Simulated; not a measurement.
# EuCo2As2P, PBE +U with spin-orbit coupling: a self-consistent calculation at fixed positions

Program: an electronic-structure code (development build), plane waves with its own PAW datasets. The cell is a crystal's, with a point defect. It was generated, and needn't be a real material.

## Input

Lengths are in Å, energies in eV and positions fractional. Keys for the starting density, mixing and convergence are left out.

```yaml
crystal:
  lattice:
    - [-0.008231, 4.238067, -0.008771]
    - [4.17602, -0.008231, 0.02546]
    - [2.046596, 2.127767, -6.219117]
  atoms:
    - { symbol: Eu, position: [0.005786, 0.963871, 0.014541] }
    - { symbol: Co, position: [0.81141, 0.317548, 0.485099] }
    - { symbol: Co, position: [0.245191, 0.734168, 0.51498] }
    - { symbol: As, position: [0.36888, 0.393486, 0.269162] }
    - { symbol: As, position: [0.649548, 0.593479, 0.745282] }
    - { symbol: P, position: [0.738677, 0.865536, 0.413332] }
kpoints:
  mp_grid: { grid: [5, 5, 3], shift: [0.0, 0.0, 0.0] }
magnetization:
  noncollinear: true
  spin_orbit: true
scf:
  occupations: { method: methfessel_paxton, width: 0.0515 }
hamiltonian:
  pseudopotentials: { kind: paw_fr }
  xc: pbe
  hubbard:
    projectors: all-electron-ortho-atomic
    sites: [{ species: Co, l: d, u_eff: 3.21 }]
basis:
  ecutwfc: 420
```

## Result

- Free energy: -29487.3659 eV per cell, -4914.5610 eV per atom (its zero depends on the PAW datasets)
- Energy extrapolated to zero smearing: -29487.3666 eV per cell
- Valence electrons: 86
- k-points at the start of the run: 38
- Spin: spinor wavefunctions, with every site's spin moment under 0.01 μB

Electrons near each atom are the smooth valence density's integral over a sphere (radii in Å: Eu 1.40, Co 1.39, As 1.40, P 1.39). The spheres may overlap, only waves up to 11 Å⁻¹ are summed, and the values aren't ionic charges.

| Atom | Electrons |
|---|---|
| Eu 1 | 14.75 |
| Co 2 | 17.23 |
| Co 3 | 17.13 |
| As 4 | 14.05 |
| As 5 | 14.36 |
| P 6 | 5.73 |

Eigenvalues of the Hubbard occupation matrices (spin and orbital together):

- Co 2 3d: 0.69 0.69 0.80 0.80 0.82 0.82 0.85 0.85 0.91 0.91
- Co 3 3d: 0.71 0.71 0.78 0.78 0.84 0.84 0.87 0.87 0.89 0.89

Long-wave Fourier components of the smooth valence density, as its integral over the cell times exp(-iG·r), in electrons:

| h k l | d, Å | Re | Im |
|---|---|---|---|
| 0 0 1 | 6.227 | -22.4 | -3.31 |
| 1 0 1 | 4.017 | -6.65 | -1.53 |
| 1 0 0 | 4.007 | 2.56 | 2.25 |
| 0 1 0 | 3.974 | -12.8 | 5.22 |
| 0 1 1 | 3.945 | 3.62 | -1.86 |
| 0 0 2 | 3.114 | 15.6 | 1.75 |
| 1 -1 0 | 2.980 | 4.49 | -2.66 |
| 1 0 2 | 2.972 | 22.7 | -3.76 |
| 1 1 1 | 2.969 | 8.86 | 7.41 |
| 0 1 -1 | 2.962 | 28.7 | 2.25 |
| 1 0 -1 | 2.960 | 17.5 | 0.25 |
| 0 1 2 | 2.926 | 24.3 | 1.34 |
| 1 -1 1 | 2.700 | 34.9 | -5.30 |
| 1 1 0 | 2.686 | 28.6 | -4.69 |

A later search on this cell and these settings reached a state 1002 meV per atom lower, so the state above isn't the ground state.
